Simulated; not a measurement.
# Zr4Cu2S8, r2SCAN: a self-consistent calculation at fixed positions

Program: an electronic-structure code (development build), plane waves with its own PAW datasets. The cell is a slab in vacuum. It was generated, and needn't be a real material.

## Input

Lengths are in Å, energies in eV and positions fractional. Keys for the starting density, mixing and convergence are left out.

```yaml
crystal:
  lattice:
    - [7.327969, 0.0, 0.0]
    - [3.721564, -6.402446, 0.0]
    - [0.0, 0.0, 16.573534]
  atoms:
    - { symbol: Zr, position: [0.789385, 0.750581, 0.156598] }
    - { symbol: Zr, position: [0.269747, 0.767033, 0.165002] }
    - { symbol: Zr, position: [0.81454, 0.234269, 0.148844] }
    - { symbol: Zr, position: [0.942926, 0.954689, 0.346851] }
    - { symbol: Cu, position: [0.271649, 0.276392, 0.315602] }
    - { symbol: Cu, position: [0.234195, 0.304267, 0.02694] }
    - { symbol: S, position: [0.465156, 0.461994, 0.064502] }
    - { symbol: S, position: [0.591063, 0.131954, 0.254609] }
    - { symbol: S, position: [0.42478, 0.945915, 0.071781] }
    - { symbol: S, position: [0.931064, 0.92671, 0.063181] }
    - { symbol: S, position: [0.900047, 0.486289, 0.063065] }
    - { symbol: S, position: [0.162394, 0.110573, 0.2566] }
    - { symbol: S, position: [0.66202, 0.580311, 0.249342] }
    - { symbol: S, position: [0.115502, 0.574847, 0.24335] }
kpoints:
  mp_grid: { grid: [3, 3, 1], shift: [0.5, 0.0, 0.0] }
magnetization:
  spin_polarized: false
scf:
  occupations: { method: fermi_dirac }
  lower_state_search: "off"
hamiltonian:
  pseudopotentials: { kind: paw }
  xc: r2scan
basis:
  ecutwfc: 500
```

## Result

- Free energy: -37300.2125 eV per cell, -2664.3009 eV per atom (its zero depends on the PAW datasets)
- Energy extrapolated to zero smearing: -37300.0929 eV per cell
- Valence electrons: 134
- k-points at the start of the run: 5
- Spin: not polarised

Electrons near each atom are the smooth valence density's integral over a sphere (radii in Å: Zr 1.40, Cu 1.40, S 1.32). The spheres may overlap, only waves up to 11 Å⁻¹ are summed, and the values aren't ionic charges.

| Atom | Electrons |
|---|---|
| Zr 1 | 10.10 |
| Zr 2 | 9.82 |
| Zr 3 | 9.81 |
| Zr 4 | 9.75 |
| Cu 5 | 18.85 |
| Cu 6 | 18.33 |
| S 7 | 5.29 |
| S 8 | 5.34 |
| S 9 | 5.30 |
| S 10 | 5.41 |
| S 11 | 5.53 |
| S 12 | 5.52 |
| S 13 | 5.36 |
| S 14 | 5.46 |

Long-wave Fourier components of the smooth valence density, as its integral over the cell times exp(-iG·r), in electrons:

| h k l | d, Å | Re | Im |
|---|---|---|---|
| 0 0 1 | 16.573 | 45.2 | -91.7 |
| 0 0 2 | 8.287 | -18.4 | -27.8 |
| 0 1 0 | 6.402 | 0.23 | -21.4 |
| 1 1 0 | 6.385 | -19.7 | 11.2 |
| 1 0 0 | 6.335 | 12.1 | -21.7 |
| 0 1 1 | 5.972 | -19.0 | -7.76 |
| 0 1 -1 | 5.972 | -0.71 | -0.08 |
| 1 1 1 | 5.958 | -1.92 | 4.33 |
| 1 1 -1 | 5.958 | -16.0 | -10.6 |
| 1 0 1 | 5.918 | -9.47 | -13.4 |
| 1 0 -1 | 5.918 | 9.58 | 3.16 |
| 0 0 3 | 5.524 | 20.1 | -8.77 |
| 0 1 2 | 5.066 | 7.89 | 0.73 |
| 0 1 -2 | 5.066 | -20.8 | -13.4 |

This state isn't known to be the ground state.
